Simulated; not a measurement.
# Sn2Cl6, r2SCAN0: a self-consistent calculation at fixed positions

Program: an electronic-structure code (development build), plane waves with its own PAW datasets. The cell is a known structure type with other elements put in, then strained and with its atoms displaced. It was generated, and needn't be a real material.

## Input

Lengths are in Å, energies in eV and positions fractional. Keys for the starting density, mixing and convergence are left out.

```yaml
crystal:
  lattice:
    - [3.244288, 5.610396, 0.001527]
    - [3.249271, -5.613278, -0.018755]
    - [2.14305, -0.011791, -5.986619]
  atoms:
    - { symbol: Sn, position: [0.178535, 0.850358, 0.494815] }
    - { symbol: Sn, position: [0.837989, 0.153885, 0.514259] }
    - { symbol: Cl, position: [0.593125, 0.949483, 0.253473] }
    - { symbol: Cl, position: [0.075358, 0.432387, 0.740117] }
    - { symbol: Cl, position: [0.437339, 0.075125, 0.727546] }
    - { symbol: Cl, position: [0.933552, 0.575712, 0.245452] }
    - { symbol: Cl, position: [0.785431, 0.78544, 0.739961] }
    - { symbol: Cl, position: [0.224732, 0.207162, 0.27152] }
kpoints:
  mp_grid: { grid: [2, 2, 2], shift: [0, 0, 0] }
magnetization:
  spin_polarized: false
scf:
  occupations: { method: fermi_dirac, width: 0.0356 }
hamiltonian:
  pseudopotentials: { kind: paw }
  xc: r2scan0
basis:
  ecutwfc: 500
```

## Result

The hybrid ran on the mesh above. Its free energy and density were then corrected to a 4×4×3 mesh, by adding the change that an r2SCAN run showed between the two meshes.

- Free energy: -18583.4243 eV per cell, -2322.9280 eV per atom (its zero depends on the PAW datasets)
- Valence electrons: 70
- k-points at the start of the run: 8
- Spin: not polarised

Electrons near each atom are the smooth valence density's integral over a sphere (radii in Å: Sn 1.40, Cl 1.28). The spheres may overlap, only waves up to 11 Å⁻¹ are summed, and the values aren't ionic charges.

| Atom | Electrons |
|---|---|
| Sn 1 | 12.20 |
| Sn 2 | 12.20 |
| Cl 3 | 6.24 |
| Cl 4 | 6.25 |
| Cl 5 | 6.27 |
| Cl 6 | 6.21 |
| Cl 7 | 6.28 |
| Cl 8 | 6.31 |

Long-wave Fourier components of the smooth valence density, as its integral over the cell times exp(-iG·r), in electrons:

| h k l | d, Å | Re | Im |
|---|---|---|---|
| 0 0 1 | 5.981 | -25.6 | 0.55 |
| 1 -1 0 | 5.612 | -13.1 | -0.10 |
| 1 0 0 | 5.366 | 13.2 | 0.07 |
| 0 1 0 | 5.364 | 15.8 | -0.63 |
| 0 1 1 | 4.766 | -13.6 | 0.66 |
| 1 0 1 | 4.756 | -11.6 | 1.48 |
| 1 -1 -1 | 4.100 | 10.1 | 0.05 |
| 1 -1 1 | 4.085 | 6.47 | -0.34 |
| 1 0 -1 | 3.510 | -6.74 | 0.99 |
| 0 1 -1 | 3.505 | -10.8 | 1.08 |
| 1 1 1 | 3.194 | -17.8 | 1.54 |
| 2 -1 0 | 3.191 | -16.0 | 1.32 |
| 1 -2 0 | 3.190 | -14.8 | 0.15 |
| 1 1 0 | 3.054 | -4.34 | 0.60 |

This state isn't known to be the ground state.
